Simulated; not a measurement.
# P, PBE: a self-consistent calculation at fixed positions

Program: an electronic-structure code (development build), plane waves with its own PAW datasets. The system is an isolated atom, molecule or cluster in a periodic box.

## Input

Lengths are in Å, energies in eV and positions fractional. Keys for the starting density, mixing and convergence are left out.

```yaml
crystal:
  lattice:
    - [11.309318, 0.0, 0.0]
    - [0.0, 8.415013, 0.0]
    - [0.0, 0.0, 11.426918]
  atoms:
    - { symbol: P, position: [0.960537, 0.031973, 0.435119] }
kpoints:
  mp_grid: { grid: [1, 1, 1], shift: [0.0, 0.0, 0.0] }
magnetization:
  spin_polarized: false
scf:
  occupations: { method: fermi_dirac }
  lower_state_search: "off"
hamiltonian:
  pseudopotentials: { kind: paw }
  xc: pbe
basis:
  ecutwfc: 420
```

## Result

- Free energy: -750.7392 eV per cell, -750.7392 eV per atom (its zero depends on the PAW datasets)
- Energy extrapolated to zero smearing: -750.5313 eV per cell
- Valence electrons: 5
- k-points at the start of the run: 1
- Spin: not polarised

Electrons near each atom are the smooth valence density's integral over a sphere (radii in Å: P 1.39). The spheres may overlap, only waves up to 11 Å⁻¹ are summed, and the values aren't ionic charges.

| Atom | Electrons |
|---|---|
| P 1 | 3.69 |

Long-wave Fourier components of the smooth valence density, as its integral over the cell times exp(-iG·r), in electrons:

| h k l | d, Å | Re | Im |
|---|---|---|---|
| 0 0 1 | 11.427 | -4.23 | -1.83 |
| 1 0 0 | 11.309 | 4.46 | 1.13 |
| 0 1 0 | 8.415 | 4.23 | -0.86 |
| 1 0 1 | 8.038 | -3.37 | -2.59 |
| 1 0 -1 | 8.038 | -4.20 | 0.68 |
| 0 1 1 | 6.776 | -3.90 | -0.82 |
| 0 1 -1 | 6.776 | -3.27 | 2.28 |
| 1 1 0 | 6.751 | 3.98 | 0.19 |
| 1 -1 0 | 6.751 | 3.59 | 1.73 |
| 1 1 1 | 5.812 | -3.31 | -1.62 |
| 1 1 -1 | 5.812 | -3.45 | 1.30 |
| 1 -1 1 | 5.812 | -2.41 | -2.78 |
| 1 -1 -1 | 5.812 | -3.68 | -0.15 |
| 0 0 2 | 5.713 | 2.50 | 2.65 |

This state isn't known to be the ground state.
